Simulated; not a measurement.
# ErSb, PBEsol: a self-consistent calculation at fixed positions

Program: an electronic-structure code (development build), plane waves with its own PAW datasets. The cell matches entry 9008629 of the Crystallography Open Database, at 1.012 times its volume per atom.

## Input

Lengths are in Å, energies in eV and positions fractional. Keys for the starting density, mixing and convergence are left out.

```yaml
crystal:
  lattice:
    - [0.0, 3.064941, 3.064941]
    - [3.064941, 0.0, 3.064941]
    - [3.064941, 3.064941, 0.0]
  atoms:
    - { symbol: Er, position: [0.0, 0.0, 0.0] }
    - { symbol: Sb, position: [0.5, 0.5, 0.5] }
kpoints:
  mp_grid: { grid: [5, 5, 5], shift: [0.0, 0.0, 0.0] }
magnetization:
  spin_polarized: false
scf:
  occupations: { method: fermi_dirac }
  lower_state_search: "off"
hamiltonian:
  pseudopotentials: { kind: paw }
  xc: pbesol
basis:
  ecutwfc: 420
```

## Result

- Free energy: -18382.5590 eV per cell, -9191.2795 eV per atom (its zero depends on the PAW datasets)
- Energy extrapolated to zero smearing: -18382.2833 eV per cell
- Valence electrons: 37
- k-points at the start of the run: 10
- Spin: not polarised

Electrons near each atom are the smooth valence density's integral over a sphere (radii in Å: Er 1.40, Sb 1.40). The spheres may overlap, only waves up to 11 Å⁻¹ are summed, and the values aren't ionic charges.

| Atom | Electrons |
|---|---|
| Er 1 | 19.98 |
| Sb 2 | 13.27 |

Long-wave Fourier components of the smooth valence density, as its integral over the cell times exp(-iG·r), in electrons:

| h k l | d, Å | Re | Im |
|---|---|---|---|
| 0 0 1 | 3.539 | 5.85 | 0.00 |
| 0 1 0 | 3.539 | 5.85 | 0.00 |
| 1 0 0 | 3.539 | 5.85 | 0.00 |
| 1 1 1 | 3.539 | 5.85 | 0.00 |
| 0 1 1 | 3.065 | 23.8 | 0.00 |
| 1 0 1 | 3.065 | 23.8 | 0.00 |
| 1 1 0 | 3.065 | 23.8 | 0.00 |
| 0 1 -1 | 2.167 | 17.6 | 0.00 |
| 1 0 -1 | 2.167 | 17.6 | 0.00 |
| 1 1 2 | 2.167 | 17.6 | 0.00 |
| 1 -1 0 | 2.167 | 17.6 | 0.00 |
| 1 2 1 | 2.167 | 17.6 | 0.00 |
| 2 1 1 | 2.167 | 17.6 | 0.00 |
| 0 1 2 | 1.848 | 4.10 | 0.00 |

This state isn't known to be the ground state.
